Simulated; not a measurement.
# C4O4, PBE: a self-consistent calculation at fixed positions

Program: an electronic-structure code (development build), plane waves with its own PAW datasets. The cell is strained, with displaced atoms. It was generated, and needn't be a real material.

## Input

Lengths are in Å, energies in eV and positions fractional. Keys for the starting density, mixing and convergence are left out.

```yaml
crystal:
  lattice:
    - [5.797839, 0.086871, -0.082145]
    - [0.086871, 5.730526, -0.136349]
    - [-0.082145, -0.136349, 5.714598]
  atoms:
    - { symbol: C, position: [0.957894, 0.956964, 0.955891] }
    - { symbol: C, position: [0.544437, 0.041629, 0.459722] }
    - { symbol: C, position: [0.454269, 0.5406, 0.041281] }
    - { symbol: C, position: [0.042055, 0.458468, 0.542886] }
    - { symbol: O, position: [0.067134, 0.06622, 0.069396] }
    - { symbol: O, position: [0.433897, 0.932291, 0.565249] }
    - { symbol: O, position: [0.565153, 0.431266, 0.932995] }
    - { symbol: O, position: [0.929797, 0.564342, 0.433022] }
kpoints:
  mp_grid: { grid: [3, 3, 3], shift: [0.5, 0.0, 0.0] }
magnetization:
  spin_polarized: false
scf:
  occupations: { method: fermi_dirac }
  lower_state_search: "off"
hamiltonian:
  pseudopotentials: { kind: paw }
  xc: pbe
basis:
  ecutwfc: 420
```

## Result

- Free energy: -3265.9273 eV per cell, -408.2409 eV per atom (its zero depends on the PAW datasets)
- Energy extrapolated to zero smearing: -3265.9273 eV per cell
- Valence electrons: 40
- k-points at the start of the run: 14
- Spin: not polarised

Electrons near each atom are the smooth valence density's integral over a sphere (radii in Å: C 1.06, O 0.95). The spheres may overlap, only waves up to 11 Å⁻¹ are summed, and the values aren't ionic charges.

| Atom | Electrons |
|---|---|
| C 1 | 5.01 |
| C 2 | 4.81 |
| C 3 | 5.08 |
| C 4 | 5.01 |
| O 5 | 6.09 |
| O 6 | 6.02 |
| O 7 | 6.11 |
| O 8 | 6.09 |

Long-wave Fourier components of the smooth valence density, as its integral over the cell times exp(-iG·r), in electrons:

| h k l | d, Å | Re | Im |
|---|---|---|---|
| 1 0 0 | 5.794 | -0.05 | 0.03 |
| 0 1 0 | 5.724 | -0.03 | -0.07 |
| 0 0 1 | 5.708 | -0.07 | -0.01 |
| 0 1 -1 | 4.140 | 0.01 | -4.43 |
| 1 1 0 | 4.133 | 0.03 | -4.39 |
| 1 0 -1 | 4.123 | 0.05 | 4.25 |
| 1 -1 0 | 4.014 | 0.00 | -4.37 |
| 1 0 1 | 4.012 | -0.02 | -4.71 |
| 0 1 1 | 3.950 | -0.04 | -4.48 |
| 1 1 -1 | 3.436 | 23.2 | -0.56 |
| 1 -1 1 | 3.305 | 22.4 | -1.02 |
| 1 1 1 | 3.265 | 22.0 | 1.24 |
| 1 -1 -1 | 3.262 | 22.2 | 0.88 |
| 2 0 0 | 2.897 | 18.2 | 0.17 |

This state isn't known to be the ground state.
